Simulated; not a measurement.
# Ir3Ce, r2SCAN: a self-consistent calculation at fixed positions

Program: an electronic-structure code (development build), plane waves with its own PAW datasets. The cell is a known structure type with other elements put in, then strained and with its atoms displaced. It was generated, and needn't be a real material.

## Input

Lengths are in Å, energies in eV and positions fractional. Keys for the starting density, mixing and convergence are left out.

```yaml
crystal:
  lattice:
    - [-0.0825, 3.73422, 3.662326]
    - [3.664754, -5.0e-06, 3.579832]
    - [3.633679, 3.620651, 0.03107]
  atoms:
    - { symbol: Ir, position: [0.24721, 0.281676, 0.315167] }
    - { symbol: Ir, position: [0.790989, 0.743327, 0.730581] }
    - { symbol: Ir, position: [0.469924, 0.496796, 0.531539] }
    - { symbol: Ce, position: [0.986897, 0.051268, 0.009814] }
kpoints:
  mp_grid: { grid: [4, 4, 4], shift: [0.5, 0.0, 0.0] }
magnetization:
  spin_polarized: false
scf:
  occupations: { method: cold, width: 0.1248 }
  lower_state_search: "off"
hamiltonian:
  pseudopotentials: { kind: paw }
  xc: r2scan
basis:
  ecutwfc: 500
```

## Result

- Free energy: -42432.4264 eV per cell, -10608.1066 eV per atom (its zero depends on the PAW datasets)
- Energy extrapolated to zero smearing: -42432.4277 eV per cell
- Valence electrons: 63
- k-points at the start of the run: 32
- Spin: not polarised

Electrons near each atom are the smooth valence density's integral over a sphere (radii in Å: Ir 1.40, Ce 1.40). The spheres may overlap, only waves up to 11 Å⁻¹ are summed, and the values aren't ionic charges.

| Atom | Electrons |
|---|---|
| Ir 1 | 15.63 |
| Ir 2 | 15.62 |
| Ir 3 | 15.48 |
| Ce 4 | 9.23 |

Long-wave Fourier components of the smooth valence density, as its integral over the cell times exp(-iG·r), in electrons:

| h k l | d, Å | Re | Im |
|---|---|---|---|
| 1 0 0 | 4.330 | -2.01 | -2.26 |
| 1 1 1 | 4.204 | -0.13 | -4.36 |
| 0 1 0 | 4.200 | -9.27 | -2.26 |
| 0 0 1 | 4.155 | -12.2 | 3.08 |
| 0 1 1 | 3.689 | -4.15 | 0.45 |
| 1 0 1 | 3.675 | -4.78 | 6.22 |
| 1 1 0 | 3.604 | -5.75 | 5.63 |
| 1 -1 0 | 2.644 | 28.5 | 2.10 |
| 2 1 1 | 2.614 | 27.0 | -6.63 |
| 1 0 -1 | 2.595 | 26.6 | 4.00 |
| 1 1 2 | 2.565 | 24.0 | -9.49 |
| 1 2 1 | 2.561 | 25.1 | -7.99 |
| 0 1 -1 | 2.534 | 27.0 | 2.02 |
| 2 0 1 | 2.254 | -4.59 | -1.04 |

This state isn't known to be the ground state.
